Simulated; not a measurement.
# InAu2Gd, r2SCAN: a self-consistent calculation at fixed positions

Program: an electronic-structure code (development build), plane waves with its own PAW datasets. The cell is a known structure type with other elements put in, then strained and with its atoms displaced. It was generated, and needn't be a real material.

## Input

Lengths are in Å, energies in eV and positions fractional. Keys for the starting density, mixing and convergence are left out.

```yaml
crystal:
  lattice:
    - [0.015082, 3.603544, 3.52794]
    - [3.498828, 0.060615, 3.482407]
    - [3.544397, 3.603579, 0.015046]
  atoms:
    - { symbol: In, position: [0.052721, 0.93131, 0.992226] }
    - { symbol: Au, position: [0.339376, 0.169974, 0.246482] }
    - { symbol: Au, position: [0.715498, 0.742407, 0.759497] }
    - { symbol: Gd, position: [0.517472, 0.485083, 0.474596] }
kpoints:
  mp_grid: { grid: [5, 5, 5], shift: [0.5, 0.0, 0.0] }
magnetization:
  spin_polarized: false
scf:
  occupations: { method: gaussian, width: 0.0413 }
  lower_state_search: standard
hamiltonian:
  pseudopotentials: { kind: paw }
  xc: r2scan
basis:
  ecutwfc: 500
```

## Result

- Free energy: -41279.6915 eV per cell, -10319.9229 eV per atom (its zero depends on the PAW datasets)
- Energy extrapolated to zero smearing: -41279.6894 eV per cell
- Valence electrons: 69
- k-points at the start of the run: 63
- Spin: not polarised

Electrons near each atom are the smooth valence density's integral over a sphere (radii in Å: In 1.40, Au 1.40, Gd 1.40). The spheres may overlap, only waves up to 11 Å⁻¹ are summed, and the values aren't ionic charges.

| Atom | Electrons |
|---|---|
| In 1 | 11.45 |
| Au 2 | 17.93 |
| Au 3 | 17.93 |
| Gd 4 | 15.90 |

Long-wave Fourier components of the smooth valence density, as its integral over the cell times exp(-iG·r), in electrons:

| h k l | d, Å | Re | Im |
|---|---|---|---|
| 1 1 1 | 4.108 | -0.10 | -0.17 |
| 1 0 0 | 4.085 | -14.9 | 0.25 |
| 0 0 1 | 4.085 | -2.27 | -1.65 |
| 0 1 0 | 4.016 | 1.89 | 4.48 |
| 1 0 1 | 3.572 | -4.49 | 3.01 |
| 0 1 1 | 3.514 | -5.71 | 0.43 |
| 1 1 0 | 3.497 | -5.70 | -2.04 |
| 1 1 2 | 2.527 | 34.3 | 5.18 |
| 2 1 1 | 2.521 | 32.2 | -2.34 |
| 1 0 -1 | 2.490 | 31.7 | -7.33 |
| 1 -1 0 | 2.484 | 27.3 | -12.9 |
| 0 1 -1 | 2.478 | 32.5 | 7.24 |
| 1 2 1 | 2.468 | 31.4 | 12.1 |
| 2 1 2 | 2.166 | -9.31 | -1.37 |

This state isn't known to be the ground state.
